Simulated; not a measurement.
# Si2Er5, a composed functional: a self-consistent calculation at fixed positions

Program: an electronic-structure code (development build), plane waves with its own PAW datasets. The system is an isolated atom, molecule or cluster in a periodic box.

## Input

Lengths are in Å, energies in eV and positions fractional. Keys for the starting density, mixing and convergence are left out.

```yaml
crystal:
  lattice:
    - [13.13065, 0.0, 0.0]
    - [0.0, 12.868175, 0.0]
    - [0.0, 0.0, 14.231179]
  atoms:
    - { symbol: Si, position: [0.498956752, 0.525963672, 0.503096432] }
    - { symbol: Er, position: [0.532665532, 0.480002553, 0.307545509] }
    - { symbol: Er, position: [0.336007553, 0.378255902, 0.465093159] }
    - { symbol: Er, position: [0.442396866, 0.400412567, 0.692454491] }
    - { symbol: Er, position: [0.616299825, 0.340120891, 0.514139547] }
    - { symbol: Si, position: [0.333322049, 0.568547251, 0.596272117] }
    - { symbol: Er, position: [0.666677951, 0.659879109, 0.465568076] }
kpoints:
  mp_grid: { grid: [1, 1, 1], shift: [0.0, 0.0, 0.0] }
magnetization:
  spin_polarized: false
scf:
  occupations: { method: fermi_dirac }
hamiltonian:
  pseudopotentials: { kind: paw }
  xc: { exchange: r2scan, correlation: pbe }
basis:
  ecutwfc: 500
```

## Result

- Free energy: -61741.0074 eV per cell, -8820.1439 eV per atom (its zero depends on the PAW datasets)
- Energy extrapolated to zero smearing: -61739.9991 eV per cell
- Valence electrons: 118
- k-points at the start of the run: 1
- Spin: not polarised

Electrons near each atom are the smooth valence density's integral over a sphere (radii in Å: Si 1.40, Er 1.40). The spheres may overlap, only waves up to 11 Å⁻¹ are summed, and the values aren't ionic charges.

| Atom | Electrons |
|---|---|
| Si 1 | 3.30 |
| Er 2 | 19.90 |
| Er 3 | 19.91 |
| Er 4 | 19.89 |
| Er 5 | 19.91 |
| Si 6 | 2.92 |
| Er 7 | 19.90 |

Long-wave Fourier components of the smooth valence density, as its integral over the cell times exp(-iG·r), in electrons:

| h k l | d, Å | Re | Im |
|---|---|---|---|
| 0 0 1 | 14.231 | -85.5 | -5.00 |
| 1 0 0 | 13.131 | -84.1 | 7.66 |
| 0 1 0 | 12.868 | -83.9 | -27.5 |
| 1 0 1 | 9.650 | 67.3 | -7.10 |
| 1 0 -1 | 9.650 | 43.9 | -13.0 |
| 0 1 1 | 9.545 | 66.7 | 24.0 |
| 0 1 -1 | 9.545 | 46.3 | 11.5 |
| 1 1 0 | 9.191 | 44.5 | 24.7 |
| 1 -1 0 | 9.191 | 80.4 | -23.9 |
| 1 1 1 | 7.721 | -41.6 | -15.9 |
| 1 1 -1 | 7.721 | -4.59 | -11.8 |
| 1 -1 1 | 7.721 | -53.5 | 8.20 |
| 1 -1 -1 | 7.721 | -52.2 | 24.9 |
| 0 0 2 | 7.116 | 30.3 | 9.85 |

This state isn't known to be the ground state.
